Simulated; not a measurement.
# Sn3Hf3Pd3, r2SCAN: a self-consistent calculation at fixed positions

Program: an electronic-structure code (development build), plane waves with its own PAW datasets. The cell is a slab in vacuum. It was generated, and needn't be a real material.

## Input

Lengths are in Å, energies in eV and positions fractional. Keys for the starting density, mixing and convergence are left out.

```yaml
crystal:
  lattice:
    - [4.342282, 0.0, 0.0]
    - [-2.071577, 9.583488, 0.0]
    - [0.0, 0.0, 20.4089931]
  atoms:
    - { symbol: Sn, position: [0.955911, 0.590524, 0.41648307] }
    - { symbol: Sn, position: [0.610013, 0.974305, 0.48913525] }
    - { symbol: Sn, position: [0.273689, 0.332267, 0.5619668] }
    - { symbol: Hf, position: [0.766793, 0.265368, 0.453821] }
    - { symbol: Hf, position: [0.447803, 0.660251, 0.51876645] }
    - { symbol: Hf, position: [0.117876, 0.016626, 0.58351694] }
    - { symbol: Pd, position: [0.320356, 0.445373, 0.43374215] }
    - { symbol: Pd, position: [0.058988, 0.801488, 0.50213123] }
    - { symbol: Pd, position: [0.78159, 0.196418, 0.57759668] }
kpoints:
  mp_grid: { grid: [4, 2, 1], shift: [0.0, 0.5, 0.0] }
magnetization:
  spin_polarized: false
scf:
  occupations: { method: fermi_dirac }
  lower_state_search: "off"
hamiltonian:
  pseudopotentials: { kind: paw }
  xc: r2scan
efield:
  axis: 3
  dipole_correction: true
  amplitude: -0.299
basis:
  ecutwfc: 500
```

## Result

- Free energy: -86267.8106 eV per cell, -9585.3123 eV per atom (its zero depends on the PAW datasets)
- Energy extrapolated to zero smearing: -86267.6707 eV per cell
- Valence electrons: 174
- k-points at the start of the run: 4
- Spin: not polarised

Electrons near each atom are the smooth valence density's integral over a sphere (radii in Å: Sn 1.40, Hf 1.40, Pd 1.40). The spheres may overlap, only waves up to 11 Å⁻¹ are summed, and the values aren't ionic charges.

| Atom | Electrons |
|---|---|
| Sn 1 | 12.42 |
| Sn 2 | 12.47 |
| Sn 3 | 12.52 |
| Hf 4 | 23.81 |
| Hf 5 | 23.92 |
| Hf 6 | 23.88 |
| Pd 7 | 17.58 |
| Pd 8 | 17.66 |
| Pd 9 | 17.72 |

Long-wave Fourier components of the smooth valence density, as its integral over the cell times exp(-iG·r), in electrons:

| h k l | d, Å | Re | Im |
|---|---|---|---|
| 0 0 1 | 20.409 | -161 | 7.40 |
| 0 0 2 | 10.204 | 125 | -11.8 |
| 0 1 0 | 9.584 | -0.70 | -14.2 |
| 0 1 1 | 8.675 | 6.03 | 33.2 |
| 0 1 -1 | 8.675 | -3.85 | -12.0 |
| 0 1 2 | 6.986 | -8.75 | -38.6 |
| 0 1 -2 | 6.986 | 4.79 | 37.3 |
| 0 0 3 | 6.803 | -77.8 | 11.7 |
| 0 1 3 | 5.547 | 6.54 | 28.7 |
| 0 1 -3 | 5.547 | -1.07 | -54.4 |
| 0 0 4 | 5.102 | 31.3 | -7.22 |
| 0 2 0 | 4.792 | -11.9 | -7.54 |
| 0 2 1 | 4.665 | 19.1 | 5.93 |
| 0 2 -1 | 4.665 | 8.00 | 6.20 |

This state isn't known to be the ground state.
